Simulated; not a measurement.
# Ru3B2Ce, r2SCANh: a self-consistent calculation at fixed positions

Program: an electronic-structure code (development build), plane waves with its own PAW datasets. The cell matches entry 1510974 of the Crystallography Open Database, at 1.000 times its volume per atom.

## Input

Lengths are in Å, energies in eV and positions fractional. Keys for the starting density, mixing and convergence are left out.

```yaml
crystal:
  lattice:
    - [5.527, 0.0, 0.0]
    - [-2.7635, 4.78652, 0.0]
    - [0.0, 0.0, 2.991]
  atoms:
    - { symbol: Ru, position: [0.5, 0.0, 0.5] }
    - { symbol: Ru, position: [0.5, 0.5, 0.5] }
    - { symbol: Ru, position: [0.0, 0.5, 0.5] }
    - { symbol: B, position: [0.3333, 0.6667, 0.0] }
    - { symbol: B, position: [0.6666, 0.3333, 0.0] }
    - { symbol: Ce, position: [0.0, 0.0, 0.0] }
kpoints:
  mp_grid: { grid: [2, 2, 4], shift: [0, 0, 0] }
magnetization:
  spin_polarized: false
scf:
  occupations: { method: cold, width: 0.0674 }
hamiltonian:
  pseudopotentials: { kind: paw }
  xc: r2scanh
basis:
  ecutwfc: 500
```

## Result

The hybrid ran on the mesh above. Its free energy and density were then corrected to a 4×4×6 mesh, by adding the change that an r2SCAN run showed between the two meshes.

- Free energy: -24575.6370 eV per cell, -4095.9395 eV per atom (its zero depends on the PAW datasets)
- Valence electrons: 66
- k-points at the start of the run: 9
- Spin: not polarised

Electrons near each atom are the smooth valence density's integral over a sphere (radii in Å: Ru 1.40, B 1.15, Ce 1.40). The spheres may overlap, only waves up to 11 Å⁻¹ are summed, and the values aren't ionic charges.

| Atom | Electrons |
|---|---|
| Ru 1 | 15.58 |
| Ru 2 | 15.58 |
| Ru 3 | 15.58 |
| B 4 | 3.18 |
| B 5 | 3.18 |
| Ce 6 | 9.40 |

Long-wave Fourier components of the smooth valence density, as its integral over the cell times exp(-iG·r), in electrons:

| h k l | d, Å | Re | Im |
|---|---|---|---|
| 1 0 0 | 4.787 | -7.28 | 0.00 |
| 1 -1 0 | 4.787 | -7.28 | 0.00 |
| 0 1 0 | 4.787 | -7.29 | 0.00 |
| 0 0 1 | 2.991 | -21.7 | 0.00 |
| 2 -1 0 | 2.764 | -2.92 | 0.00 |
| 1 1 0 | 2.764 | -2.94 | 0.00 |
| 1 -2 0 | 2.764 | -2.94 | 0.00 |
| 1 0 1 | 2.537 | 10.2 | 0.00 |
| 1 0 -1 | 2.537 | 10.2 | 0.00 |
| 1 -1 1 | 2.537 | 10.2 | 0.00 |
| 1 -1 -1 | 2.537 | 10.2 | 0.00 |
| 0 1 1 | 2.537 | 10.2 | 0.00 |
| 0 1 -1 | 2.537 | 10.2 | 0.00 |
| 2 0 0 | 2.393 | 24.3 | 0.00 |

This state isn't known to be the ground state.
